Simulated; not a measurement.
# Na2N4P2, a composed functional: a self-consistent calculation at fixed positions

Program: an electronic-structure code (development build), plane waves with its own PAW datasets. The cell is strained, with displaced atoms. It was generated, and needn't be a real material.

## Input

Lengths are in Å, energies in eV and positions fractional. Keys for the starting density, mixing and convergence are left out.

```yaml
crystal:
  lattice:
    - [-2.428184, 2.406525, 3.39925]
    - [2.397633, -2.400729, 3.373344]
    - [2.431723, 2.404268, -3.395119]
  atoms:
    - { symbol: Na, position: [0.501039, 0.514369, 0.003415] }
    - { symbol: Na, position: [0.23982, 0.745138, 0.483466] }
    - { symbol: "N", position: [0.374004, 0.252498, 0.373009] }
    - { symbol: "N", position: [0.7538, 0.132321, 0.137004] }
    - { symbol: "N", position: [0.883353, 0.004094, 0.637189] }
    - { symbol: "N", position: [0.997395, 0.612473, 0.883115] }
    - { symbol: P, position: [0.012888, 0.020417, 0.026652] }
    - { symbol: P, position: [0.745842, 0.245659, 0.48916] }
kpoints:
  mp_grid: { grid: [5, 5, 5], shift: [0.0, 0.0, 0.0] }
magnetization:
  spin_polarized: false
scf:
  occupations: { method: tetrahedron }
  lower_state_search: "off"
hamiltonian:
  pseudopotentials: { kind: paw }
  xc: { exchange: { pbe: 0.52, rpw86: 0.48 }, correlation: pbe }
basis:
  ecutwfc: 420
```

## Result

- Free energy: -6053.5760 eV per cell, -756.6970 eV per atom (its zero depends on the PAW datasets)
- Valence electrons: 48
- k-points at the start of the run: 63
- Spin: not polarised

Electrons near each atom are the smooth valence density's integral over a sphere (radii in Å: Na 1.40, N 1.02, P 1.39). The spheres may overlap, only waves up to 11 Å⁻¹ are summed, and the values aren't ionic charges.

| Atom | Electrons |
|---|---|
| Na 1 | 8.60 |
| Na 2 | 8.63 |
| N 3 | 5.60 |
| N 4 | 5.58 |
| N 5 | 5.45 |
| N 6 | 5.40 |
| P 7 | 8.31 |
| P 8 | 8.56 |

Long-wave Fourier components of the smooth valence density, as the integral over the cell of the density times exp(-iG·r), in electrons:

| h k l | d, Å | Re | Im |
|---|---|---|---|
| 1 0 -1 | 3.949 | -0.36 | 0.78 |
| 1 0 0 | 3.925 | 0.00 | -0.96 |
| 0 1 -1 | 3.919 | -1.49 | -0.25 |
| 0 1 0 | 3.915 | -1.32 | 0.61 |
| 0 0 1 | 3.411 | 0.19 | -1.52 |
| 1 -1 0 | 3.406 | -0.12 | 0.55 |
| 1 1 -1 | 3.386 | -0.71 | -0.56 |
| 1 -1 -1 | 2.415 | 8.00 | 0.11 |
| 2 0 -1 | 2.410 | 13.8 | -8.03 |
| 1 1 -2 | 2.409 | 13.0 | 7.22 |
| 1 -1 1 | 2.405 | 7.68 | 1.37 |
| 1 1 0 | 2.397 | 13.7 | 7.52 |
| 0 2 -1 | 2.392 | 14.0 | -10.0 |
| 1 0 -2 | 2.062 | -11.1 | -4.47 |

This state isn't known to be the ground state.
